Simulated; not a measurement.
# Sb2Te4Ni4, PBE: a self-consistent calculation at fixed positions

Program: an electronic-structure code (development build), plane waves with its own PAW datasets. The cell is strained, with displaced atoms. It was generated, and needn't be a real material.

## Input

Lengths are in Å, energies in eV and positions fractional. Keys for the starting density, mixing and convergence are left out.

```yaml
crystal:
  lattice:
    - [4.134802, 0.04472, -0.182954]
    - [-2.028672, 3.319022, -0.021402]
    - [-0.732848, -0.522103, 16.054795]
  atoms:
    - { symbol: Sb, position: [0.3398, 0.60536, 0.24785] }
    - { symbol: Sb, position: [0.672219, 0.278984, 0.730875] }
    - { symbol: Te, position: [0.308781, 0.618993, 0.589801] }
    - { symbol: Te, position: [0.667326, 0.366164, 0.09126] }
    - { symbol: Te, position: [0.3473, 0.613755, 0.900269] }
    - { symbol: Te, position: [0.659831, 0.311046, 0.421621] }
    - { symbol: Ni, position: [0.965196, 0.020244, 0.17346] }
    - { symbol: Ni, position: [0.896337, 0.90798, 0.65734] }
    - { symbol: Ni, position: [0.043424, 0.003231, 0.338486] }
    - { symbol: Ni, position: [0.988151, 0.984544, 0.822302] }
kpoints:
  mp_grid: { grid: [5, 5, 2], shift: [0.0, 0.5, 0.5] }
magnetization:
  spin_polarized: false
scf:
  occupations: { method: fermi_dirac }
  lower_state_search: "off"
hamiltonian:
  pseudopotentials: { kind: paw }
  xc: pbe
basis:
  ecutwfc: 420
```

## Result

- Free energy: -64248.2574 eV per cell, -6424.8257 eV per atom (its zero depends on the PAW datasets)
- Energy extrapolated to zero smearing: -64248.1511 eV per cell
- Valence electrons: 166
- k-points at the start of the run: 25
- Spin: not polarised

Electrons near each atom are the smooth valence density's integral over a sphere (radii in Å: Sb 1.40, Te 1.40, Ni 1.38). The spheres may overlap, only waves up to 11 Å⁻¹ are summed, and the values aren't ionic charges.

| Atom | Electrons |
|---|---|
| Sb 1 | 13.22 |
| Sb 2 | 13.20 |
| Te 3 | 14.19 |
| Te 4 | 14.07 |
| Te 5 | 14.07 |
| Te 6 | 14.04 |
| Ni 7 | 17.97 |
| Ni 8 | 18.11 |
| Ni 9 | 17.66 |
| Ni 10 | 17.76 |

Long-wave Fourier components of the smooth valence density, as its integral over the cell times exp(-iG·r), in electrons:

| h k l | d, Å | Re | Im |
|---|---|---|---|
| 0 0 1 | 15.981 | -5.88 | 1.51 |
| 0 0 2 | 7.990 | -36.8 | -4.98 |
| 0 0 3 | 5.327 | -1.61 | 0.24 |
| 0 0 4 | 3.995 | -37.0 | 3.96 |
| 1 0 0 | 3.535 | 23.6 | 9.15 |
| 1 0 -1 | 3.535 | 5.02 | 0.33 |
| 1 -1 0 | 3.478 | 33.6 | 7.48 |
| 1 -1 -1 | 3.428 | 7.34 | 7.25 |
| 1 0 1 | 3.374 | -7.85 | -2.04 |
| 1 0 -2 | 3.373 | -41.7 | -3.29 |
| 1 -1 1 | 3.370 | -0.99 | 0.15 |
| 0 1 0 | 3.336 | 19.6 | 0.08 |
| 0 1 -1 | 3.308 | 7.15 | -2.55 |
| 1 -1 -2 | 3.238 | -30.5 | -8.11 |

This state isn't known to be the ground state.
